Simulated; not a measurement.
# Li2La2F8, a composed functional: a self-consistent calculation at fixed positions

Program: an electronic-structure code (development build), plane waves with its own PAW datasets. The cell is a known structure type with other elements put in, then strained and with its atoms displaced. It was generated, and needn't be a real material.

## Input

Lengths are in Å, energies in eV and positions fractional. Keys for the starting density, mixing and convergence are left out.

```yaml
crystal:
  lattice:
    - [0.003909, 5.429639, -0.001653]
    - [5.432065, 0.003909, 0.004221]
    - [2.713634, 2.718478, -5.606261]
  atoms:
    - { symbol: Li, position: [0.426349, 0.137539, 0.724501] }
    - { symbol: Li, position: [0.63757, 0.828934, 0.256717] }
    - { symbol: La, position: [0.881159, 0.574097, 0.750912] }
    - { symbol: La, position: [0.171571, 0.385801, 0.240074] }
    - { symbol: F, position: [0.855702, 0.67829, 0.095505] }
    - { symbol: F, position: [0.180246, 0.980939, 0.612273] }
    - { symbol: F, position: [0.523967, 0.24183, 0.11581] }
    - { symbol: F, position: [0.757012, 0.379616, 0.566554] }
    - { symbol: F, position: [0.112669, 0.338759, 0.921979] }
    - { symbol: F, position: [0.842265, 0.946255, 0.420136] }
    - { symbol: F, position: [0.457002, 0.772745, 0.902978] }
    - { symbol: F, position: [0.319192, 0.602825, 0.424386] }
kpoints:
  mp_grid: { grid: [4, 4, 3], shift: [0.5, 0.5, 0.5] }
magnetization:
  spin_polarized: false
scf:
  occupations: { method: cold, width: 0.2893 }
  lower_state_search: "off"
hamiltonian:
  pseudopotentials: { kind: paw }
  xc: { exchange: r2scan, correlation: pbesol }
basis:
  ecutwfc: 500
```

## Result

- Free energy: -19474.5373 eV per cell, -1622.8781 eV per atom (its zero depends on the PAW datasets)
- Energy extrapolated to zero smearing: -19474.5373 eV per cell
- Valence electrons: 84
- k-points at the start of the run: 24
- Spin: not polarised

Electrons near each atom are the smooth valence density's integral over a sphere (radii in Å: Li 1.40, La 1.40, F 0.96). The spheres may overlap, only waves up to 11 Å⁻¹ are summed, and the values aren't ionic charges.

| Atom | Electrons |
|---|---|
| Li 1 | 3.19 |
| Li 2 | 4.06 |
| La 3 | 8.28 |
| La 4 | 8.28 |
| F 5 | 6.78 |
| F 6 | 6.76 |
| F 7 | 6.84 |
| F 8 | 6.82 |
| F 9 | 6.82 |
| F 10 | 6.76 |
| F 11 | 6.78 |
| F 12 | 6.80 |

Long-wave Fourier components of the smooth valence density, as its integral over the cell times exp(-iG·r), in electrons:

| h k l | d, Å | Re | Im |
|---|---|---|---|
| 0 0 1 | 5.607 | -1.13 | -0.51 |
| 0 1 0 | 4.892 | -11.3 | 1.71 |
| 1 0 1 | 4.888 | -5.16 | 2.06 |
| 1 0 0 | 4.886 | 5.17 | -0.37 |
| 0 1 1 | 4.886 | -8.49 | -0.09 |
| 1 1 1 | 3.843 | -0.33 | 0.67 |
| 1 -1 0 | 3.837 | 0.64 | -0.06 |
| 1 1 0 | 3.171 | -8.50 | -0.83 |
| 1 -1 1 | 3.169 | 8.78 | -6.39 |
| 1 1 2 | 3.169 | 12.8 | -0.35 |
| 1 -1 -1 | 3.165 | -9.40 | 8.48 |
| 0 1 -1 | 3.082 | -5.63 | -2.70 |
| 1 0 2 | 3.080 | 7.58 | 0.90 |
| 1 0 -1 | 3.078 | -6.44 | -3.69 |

This state isn't known to be the ground state.
